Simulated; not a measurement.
# PrPb3, r2SCAN: a self-consistent calculation at fixed positions

Program: an electronic-structure code (development build), plane waves with its own PAW datasets. The cell is disordered. It was generated, and needn't be a real material.

## Input

Lengths are in Å, energies in eV and positions fractional. Keys for the starting density, mixing and convergence are left out.

```yaml
crystal:
  lattice:
    - [4.87629, -0.577187, 0.635185]
    - [0.596605, 4.448772, -0.50058]
    - [0.624952, -0.128646, 5.472617]
  atoms:
    - { symbol: Pr, position: [0.77134, 0.657279, 0.311559] }
    - { symbol: Pb, position: [0.982109, 0.984387, 0.797138] }
    - { symbol: Pb, position: [0.267048, 0.148033, 0.251473] }
    - { symbol: Pb, position: [0.405463, 0.579622, 0.883558] }
kpoints:
  mp_grid: { grid: [4, 4, 4], shift: [0.5, 0.5, 0.0] }
magnetization:
  spin_polarized: false
scf:
  occupations: { method: fermi_dirac }
  lower_state_search: standard
hamiltonian:
  pseudopotentials: { kind: paw }
  xc: r2scan
basis:
  ecutwfc: 500
```

## Result

- Free energy: -42710.6804 eV per cell, -10677.6701 eV per atom (its zero depends on the PAW datasets)
- Energy extrapolated to zero smearing: -42710.5070 eV per cell
- Valence electrons: 55
- k-points at the start of the run: 32
- Spin: not polarised

Electrons near each atom are the smooth valence density's integral over a sphere (radii in Å: Pr 1.40, Pb 1.40). The spheres may overlap, only waves up to 11 Å⁻¹ are summed, and the values aren't ionic charges.

| Atom | Electrons |
|---|---|
| Pr 1 | 10.42 |
| Pb 2 | 12.10 |
| Pb 3 | 12.19 |
| Pb 4 | 12.19 |

Long-wave Fourier components of the smooth valence density, as the integral over the cell of the density times exp(-iG·r), in electrons:

| h k l | d, Å | Re | Im |
|---|---|---|---|
| 0 0 1 | 5.306 | 7.90 | -1.86 |
| 1 0 0 | 4.802 | 1.81 | -6.54 |
| 0 1 0 | 4.483 | 2.68 | 4.78 |
| 1 0 1 | 4.091 | -3.42 | -2.64 |
| 0 1 -1 | 3.651 | 3.61 | -0.10 |
| 1 1 0 | 3.328 | 3.54 | -4.43 |
| 0 1 1 | 3.235 | -6.83 | 2.46 |
| 1 -1 0 | 3.228 | 22.4 | -2.18 |
| 1 0 -1 | 3.194 | -2.63 | -8.42 |
| 1 -1 1 | 3.129 | -10.5 | 6.78 |
| 1 1 1 | 2.925 | 1.58 | 24.3 |
| 1 1 -1 | 2.725 | 15.7 | -18.9 |
| 0 0 2 | 2.653 | -14.6 | 13.3 |
| 1 0 2 | 2.607 | -5.36 | 0.89 |

This state isn't known to be the ground state. Spin polarisation was switched off, and a magnetic state may lie much lower.
